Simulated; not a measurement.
# As5Si, PBE: a self-consistent calculation at fixed positions

Program: an electronic-structure code (development build), plane waves with its own PAW datasets. The system is an isolated atom, molecule or cluster in a periodic box.

## Input

Lengths are in Å, energies in eV and positions fractional. Keys for the starting density, mixing and convergence are left out.

```yaml
crystal:
  lattice:
    - [14.48047, 0.0, 0.0]
    - [0.0, 14.775076, 0.0]
    - [0.0, 0.0, 13.447795]
  atoms:
    - { symbol: As, position: [0.314059503, 0.502217168, 0.338176567] }
    - { symbol: Si, position: [0.482576998, 0.502253587, 0.462867808] }
    - { symbol: As, position: [0.412900107, 0.488627028, 0.661823433] }
    - { symbol: As, position: [0.498037529, 0.307797331, 0.402965969] }
    - { symbol: As, position: [0.498650784, 0.692202669, 0.414744622] }
    - { symbol: As, position: [0.685940497, 0.497179904, 0.479053913] }
kpoints:
  mp_grid: { grid: [1, 1, 1], shift: [0.0, 0.0, 0.0] }
magnetization:
  spin_polarized: false
scf:
  occupations: { method: fermi_dirac, width: 0.0131 }
  lower_state_search: "off"
hamiltonian:
  pseudopotentials: { kind: paw }
  xc: pbe
total_charge: -1
basis:
  ecutwfc: 420
```

## Result

- Free energy: -24904.8470 eV per cell, -4150.8078 eV per atom (its zero depends on the PAW datasets)
- Energy extrapolated to zero smearing: -24904.8224 eV per cell
- Valence electrons: 80
- k-points at the start of the run: 1
- Spin: not polarised

Electrons near each atom are the smooth valence density's integral over a sphere (radii in Å: As 1.40, Si 1.40). The spheres may overlap, only waves up to 11 Å⁻¹ are summed, and the values aren't ionic charges.

| Atom | Electrons |
|---|---|
| As 1 | 13.48 |
| Si 2 | 2.64 |
| As 3 | 13.51 |
| As 4 | 13.47 |
| As 5 | 13.50 |
| As 6 | 13.49 |

Long-wave Fourier components of the smooth valence density, as its integral over the cell times exp(-iG·r), in electrons:

| h k l | d, Å | Re | Im |
|---|---|---|---|
| 0 1 0 | 14.775 | -58.8 | -1.06 |
| 1 0 0 | 14.480 | -57.7 | -8.43 |
| 0 0 1 | 13.448 | -58.6 | -18.8 |
| 1 1 0 | 10.342 | 37.4 | 8.86 |
| 1 -1 0 | 10.342 | 37.7 | 7.18 |
| 0 1 1 | 9.945 | 41.7 | 8.39 |
| 0 1 -1 | 9.945 | 41.3 | -8.18 |
| 1 0 1 | 9.854 | 39.3 | 9.89 |
| 1 0 -1 | 9.854 | 46.0 | -13.1 |
| 1 1 1 | 8.198 | -23.2 | -0.14 |
| 1 1 -1 | 8.198 | -29.6 | 3.79 |
| 1 -1 1 | 8.198 | -23.1 | 0.90 |
| 1 -1 -1 | 8.198 | -29.5 | 2.46 |
| 0 2 0 | 7.388 | 23.9 | 2.01 |

This state isn't known to be the ground state.
